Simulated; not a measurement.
# P4K4Pd2, LDA with spin-orbit coupling: a self-consistent calculation at fixed positions

Program: an electronic-structure code (development build), plane waves with its own PAW datasets. The cell matches entry 7221367 of the Crystallography Open Database, at 0.978 times its volume per atom.

## Input

Lengths are in Å, energies in eV and positions fractional. Keys for the starting density, mixing and convergence are left out.

```yaml
crystal:
  lattice:
    - [6.307618, 0.0, 0.0]
    - [3.153809, -6.897189, 0.0]
    - [0.0, 0.0, -5.85601]
  atoms:
    - { symbol: P, position: [0.2822, 0.7764, 0.75] }
    - { symbol: P, position: [0.7178, 0.2236, 0.25] }
    - { symbol: P, position: [0.0586, 0.2236, 0.25] }
    - { symbol: P, position: [0.9414, 0.7764, 0.75] }
    - { symbol: K, position: [0.4194, 0.1612, 0.75] }
    - { symbol: K, position: [0.5806, 0.8388, 0.25] }
    - { symbol: Pd, position: [0.0, 0.0, 0.0] }
    - { symbol: Pd, position: [0.0, 0.0, 0.5] }
    - { symbol: K, position: [0.7118, 0.5764, 0.75] }
    - { symbol: K, position: [0.2882, 0.4236, 0.25] }
kpoints:
  mp_grid: { grid: [3, 3, 3], shift: [0.0, 0.0, 0.0] }
magnetization:
  noncollinear: true
  spin_orbit: true
scf:
  occupations: { method: fermi_dirac }
hamiltonian:
  pseudopotentials: { kind: paw_fr }
  xc: lda
basis:
  ecutwfc: 420
```

## Result

- Free energy: -22583.9352 eV per cell, -2258.3935 eV per atom (its zero depends on the PAW datasets)
- Energy extrapolated to zero smearing: -22583.9227 eV per cell
- Valence electrons: 92
- k-points at the start of the run: 8
- Spin: spinor wavefunctions, with every site's spin moment under 0.01 μB

Electrons near each atom are the smooth valence density's integral over a sphere (radii in Å: P 1.39, K 1.40, Pd 1.40). The spheres may overlap, only waves up to 11 Å⁻¹ are summed, and the values aren't ionic charges.

| Atom | Electrons |
|---|---|
| P 1 | 4.84 |
| P 2 | 4.84 |
| P 3 | 4.84 |
| P 4 | 4.84 |
| K 5 | 7.83 |
| K 6 | 7.83 |
| Pd 7 | 17.56 |
| Pd 8 | 17.56 |
| K 9 | 8.09 |
| K 10 | 8.09 |

Long-wave Fourier components of the smooth valence density, as its integral over the cell times exp(-iG·r), in electrons:

| h k l | d, Å | Re | Im |
|---|---|---|---|
| 0 1 0 | 6.897 | 30.3 | 0.00 |
| 1 0 0 | 5.736 | 21.1 | 0.00 |
| 1 1 0 | 5.736 | 21.1 | 0.00 |
| 0 1 1 | 4.464 | -7.62 | 0.00 |
| 0 1 -1 | 4.464 | 7.62 | 0.00 |
| 1 0 1 | 4.098 | -2.64 | 0.00 |
| 1 0 -1 | 4.098 | 2.64 | 0.00 |
| 1 1 1 | 4.098 | 2.64 | 0.00 |
| 1 1 -1 | 4.098 | -2.64 | 0.00 |
| 1 2 0 | 3.716 | 31.4 | 0.00 |
| 1 -1 0 | 3.716 | 31.4 | 0.00 |
| 0 2 0 | 3.449 | 18.4 | 0.00 |
| 2 1 0 | 3.154 | 40.2 | 0.00 |
| 1 2 1 | 3.137 | -21.4 | 0.00 |

This state isn't known to be the ground state.
